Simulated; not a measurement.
# Tl2Br4, a composed functional: a self-consistent calculation at fixed positions

Program: an electronic-structure code (development build), plane waves with its own PAW datasets. The cell is a known structure type with other elements put in, then strained and with its atoms displaced. It was generated, and needn't be a real material.

## Input

Lengths are in Å, energies in eV and positions fractional. Keys for the starting density, mixing and convergence are left out.

```yaml
crystal:
  lattice:
    - [4.223449, 0.026195, 0.028999]
    - [-2.089039, 3.686624, -0.016944]
    - [-2.01534, 1.211495, 12.947998]
  atoms:
    - { symbol: Tl, position: [0.007126, 0.007519, 0.997172] }
    - { symbol: Tl, position: [0.512333, 0.484253, 0.498502] }
    - { symbol: Br, position: [0.13734, 0.880609, 0.369345] }
    - { symbol: Br, position: [0.872321, 0.132996, 0.618096] }
    - { symbol: Br, position: [0.273536, 0.710876, 0.874134] }
    - { symbol: Br, position: [0.725274, 0.291109, 0.131809] }
kpoints:
  mp_grid: { grid: [5, 5, 2], shift: [0.0, 0.5, 0.5] }
magnetization:
  spin_polarized: false
scf:
  occupations: { method: fermi_dirac }
  lower_state_search: "off"
hamiltonian:
  pseudopotentials: { kind: paw }
  xc: { exchange: r2scan, correlation: pbe }
basis:
  ecutwfc: 500
```

## Result

- Free energy: -34086.8557 eV per cell, -5681.1426 eV per atom (its zero depends on the PAW datasets)
- Energy extrapolated to zero smearing: -34086.7451 eV per cell
- Valence electrons: 54
- k-points at the start of the run: 25
- Spin: not polarised

Electrons near each atom are the smooth valence density's integral over a sphere (radii in Å: Tl 1.40, Br 1.40). The spheres may overlap, only waves up to 11 Å⁻¹ are summed, and the values aren't ionic charges.

| Atom | Electrons |
|---|---|
| Tl 1 | 11.12 |
| Tl 2 | 11.13 |
| Br 3 | 6.04 |
| Br 4 | 6.07 |
| Br 5 | 6.06 |
| Br 6 | 6.03 |

Long-wave Fourier components of the smooth valence density, as its integral over the cell times exp(-iG·r), in electrons:

| h k l | d, Å | Re | Im |
|---|---|---|---|
| 0 0 1 | 12.962 | -0.25 | -0.47 |
| 0 0 2 | 6.481 | 21.5 | 0.62 |
| 0 0 3 | 4.321 | -0.60 | 1.33 |
| 0 1 0 | 3.683 | 3.55 | -1.42 |
| 1 0 0 | 3.675 | 4.07 | 0.11 |
| 0 1 1 | 3.633 | 9.64 | 0.80 |
| 1 -1 -1 | 3.628 | 3.12 | 1.16 |
| 1 0 -1 | 3.615 | 10.4 | -1.38 |
| 1 -1 0 | 3.594 | 8.71 | -1.45 |
| 1 0 1 | 3.461 | 12.9 | -0.87 |
| 0 1 -1 | 3.459 | 12.3 | 0.83 |
| 1 -1 -2 | 3.402 | 11.4 | -1.15 |
| 0 1 2 | 3.339 | -11.3 | -0.86 |
| 1 -1 1 | 3.319 | -10.6 | 1.21 |

This state isn't known to be the ground state.
